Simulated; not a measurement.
# O8Na4Mn4, PBE +U: a self-consistent calculation at fixed positions

Program: an electronic-structure code (development build), plane waves with its own PAW datasets. The cell matches entry 1527537 of the Crystallography Open Database, at 1.037 times its volume per atom.

## Input

Lengths are in Å, energies in eV and positions fractional. Keys for the starting density, mixing and convergence are left out.

```yaml
crystal:
  lattice:
    - [2.89418034, 6.41598986, 0.0]
    - [0.0, 6.41598986, 4.84388001]
    - [2.89418034, 0.0, 4.84388001]
  atoms:
    - { symbol: O, position: [0.336, 0.836, 0.914], spin: 0.0 }
    - { symbol: O, position: [0.836, 0.336, 0.414], spin: 0.0 }
    - { symbol: O, position: [0.164, 0.664, 0.586], spin: 0.0 }
    - { symbol: O, position: [0.664, 0.164, 0.086], spin: 0.0 }
    - { symbol: Na, position: [0.0665, 0.0665, 0.1835], spin: 0.0 }
    - { symbol: Na, position: [0.5665, 0.5665, 0.6835], spin: 0.0 }
    - { symbol: Na, position: [0.4335, 0.4335, 0.3165], spin: 0.0 }
    - { symbol: Na, position: [0.9335, 0.9335, 0.8165], spin: 0.0 }
    - { symbol: O, position: [0.041, 0.541, 0.209], spin: 0.0 }
    - { symbol: O, position: [0.541, 0.041, 0.709], spin: 0.0 }
    - { symbol: O, position: [0.459, 0.959, 0.291], spin: 0.0 }
    - { symbol: O, position: [0.959, 0.459, 0.791], spin: 0.0 }
    - { symbol: Mn, position: [0.31325, 0.31325, 0.93675], spin: 4.5 }
    - { symbol: Mn, position: [0.81325, 0.81325, 0.43675], spin: -4.5 }
    - { symbol: Mn, position: [0.18675, 0.18675, 0.56325], spin: 4.5 }
    - { symbol: Mn, position: [0.68675, 0.68675, 0.06325], spin: -4.5 }
kpoints:
  mp_grid: { grid: [4, 4, 4], shift: [0.5, 0.0, 0.5] }
magnetization:
  spin_polarized: true
scf:
  occupations: { method: fermi_dirac, width: 0.0307 }
hamiltonian:
  pseudopotentials: { kind: paw }
  xc: pbe
  hubbard:
    projectors: all-electron-ortho-atomic
    sites: [{ species: Mn, l: d, u: 6.15, j: 0.63 }]
basis:
  ecutwfc: 420
```

## Result

- Free energy: -26079.3255 eV per cell, -1629.9578 eV per atom (its zero depends on the PAW datasets)
- Energy extrapolated to zero smearing: -26079.3255 eV per cell
- Valence electrons: 144
- k-points at the start of the run: 20
- Spin: collinear
- Total spin moment of the cell: about 0.0 μB

Electrons near each atom are the smooth valence density's integral over a sphere (radii in Å: O 0.95, Na 1.40, Mn 1.40). The spheres may overlap, only waves up to 11 Å⁻¹ are summed, and the values aren't ionic charges. The spin moments are the program's own, from other spheres that don't overlap.

| Atom | Electrons | Spin moment, μB |
|---|---|---|
| O 1 | 5.70 | 0.00 |
| O 2 | 5.70 | 0.00 |
| O 3 | 5.70 | 0.00 |
| O 4 | 5.70 | 0.00 |
| Na 5 | 8.48 | 0.00 |
| Na 6 | 8.48 | 0.00 |
| Na 7 | 8.48 | 0.00 |
| Na 8 | 8.48 | 0.00 |
| O 9 | 5.71 | 0.00 |
| O 10 | 5.71 | 0.00 |
| O 11 | 5.71 | 0.00 |
| O 12 | 5.71 | 0.00 |
| Mn 13 | 14.81 | 3.39 |
| Mn 14 | 14.81 | -3.39 |
| Mn 15 | 14.81 | 3.39 |
| Mn 16 | 14.81 | -3.39 |

Long-wave Fourier components of the smooth valence density, as its integral over the cell times exp(-iG·r), in electrons:

| h k l | d, Å | Re | Im |
|---|---|---|---|
| 1 1 0 | 6.416 | -24.8 | 0.00 |
| 1 0 -1 | 3.866 | -19.4 | 0.00 |
| 1 2 1 | 3.866 | 19.4 | 0.00 |
| 2 2 0 | 3.208 | -4.43 | 0.00 |
| 2 1 -1 | 2.675 | 35.1 | 0.00 |
| 2 3 1 | 2.675 | -35.1 | 0.00 |
| 0 1 -1 | 2.638 | -1.64 | 0.00 |
| 2 1 1 | 2.638 | 1.64 | 0.00 |
| 1 1 2 | 2.485 | -29.3 | 0.00 |
| 1 -1 0 | 2.485 | 29.3 | 0.00 |
| 0 2 2 | 2.422 | -89.8 | 0.00 |
| 0 0 2 | 2.317 | 2.39 | 0.00 |
| 0 2 0 | 2.317 | -2.41 | 0.00 |
| 2 0 0 | 2.317 | -2.41 | 0.00 |

This state isn't known to be the ground state.
